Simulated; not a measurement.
# Zr2Cu, r2SCAN: a self-consistent calculation at fixed positions

Program: an electronic-structure code (development build), plane waves with its own PAW datasets. The cell is a known structure type with other elements put in, then strained and with its atoms displaced. It was generated, and needn't be a real material.

## Input

Lengths are in Å, energies in eV and positions fractional. Keys for the starting density, mixing and convergence are left out.

```yaml
crystal:
  lattice:
    - [0.020814, 3.086385, -0.004206]
    - [3.101528, 0.020814, 0.051773]
    - [1.470241, 1.560987, -5.375575]
  atoms:
    - { symbol: Zr, position: [0.347961, 0.312517, 0.323159] }
    - { symbol: Zr, position: [0.674479, 0.707903, 0.670308] }
    - { symbol: Cu, position: [0.027093, 0.028086, 0.98734] }
kpoints:
  mp_grid: { grid: [6, 6, 4], shift: [0.0, 0.0, 0.5] }
magnetization:
  spin_polarized: false
scf:
  occupations: { method: fermi_dirac, width: 0.1031 }
  lower_state_search: "off"
hamiltonian:
  pseudopotentials: { kind: paw }
  xc: r2scan
basis:
  ecutwfc: 500
```

## Result

- Free energy: -15021.0212 eV per cell, -5007.0071 eV per atom (its zero depends on the PAW datasets)
- Energy extrapolated to zero smearing: -15020.9906 eV per cell
- Valence electrons: 43
- k-points at the start of the run: 72
- Spin: not polarised

Electrons near each atom are the smooth valence density's integral over a sphere (radii in Å: Zr 1.40, Cu 1.40). The spheres may overlap, only waves up to 11 Å⁻¹ are summed, and the values aren't ionic charges.

| Atom | Electrons |
|---|---|
| Zr 1 | 10.29 |
| Zr 2 | 10.32 |
| Cu 3 | 18.77 |

Long-wave Fourier components of the smooth valence density, as the integral over the cell of the density times exp(-iG·r), in electrons:

| h k l | d, Å | Re | Im |
|---|---|---|---|
| 0 0 1 | 5.397 | 8.55 | 1.20 |
| 0 1 0 | 3.006 | 10.6 | -2.32 |
| 1 0 1 | 2.970 | 8.42 | -1.02 |
| 1 0 0 | 2.965 | 8.29 | -2.04 |
| 0 1 1 | 2.953 | 6.43 | -1.06 |
| 0 0 2 | 2.699 | 7.84 | 1.96 |
| 0 1 -1 | 2.389 | 20.9 | -3.98 |
| 1 0 2 | 2.346 | 21.1 | -0.39 |
| 1 0 -1 | 2.339 | 20.6 | -3.90 |
| 0 1 2 | 2.311 | 20.4 | -0.40 |
| 1 1 1 | 2.202 | 19.1 | -4.06 |
| 1 -1 0 | 2.172 | 19.3 | 0.03 |
| 1 1 0 | 2.054 | 6.73 | -3.37 |
| 1 -1 1 | 2.034 | 7.32 | 0.92 |

This state isn't known to be the ground state.
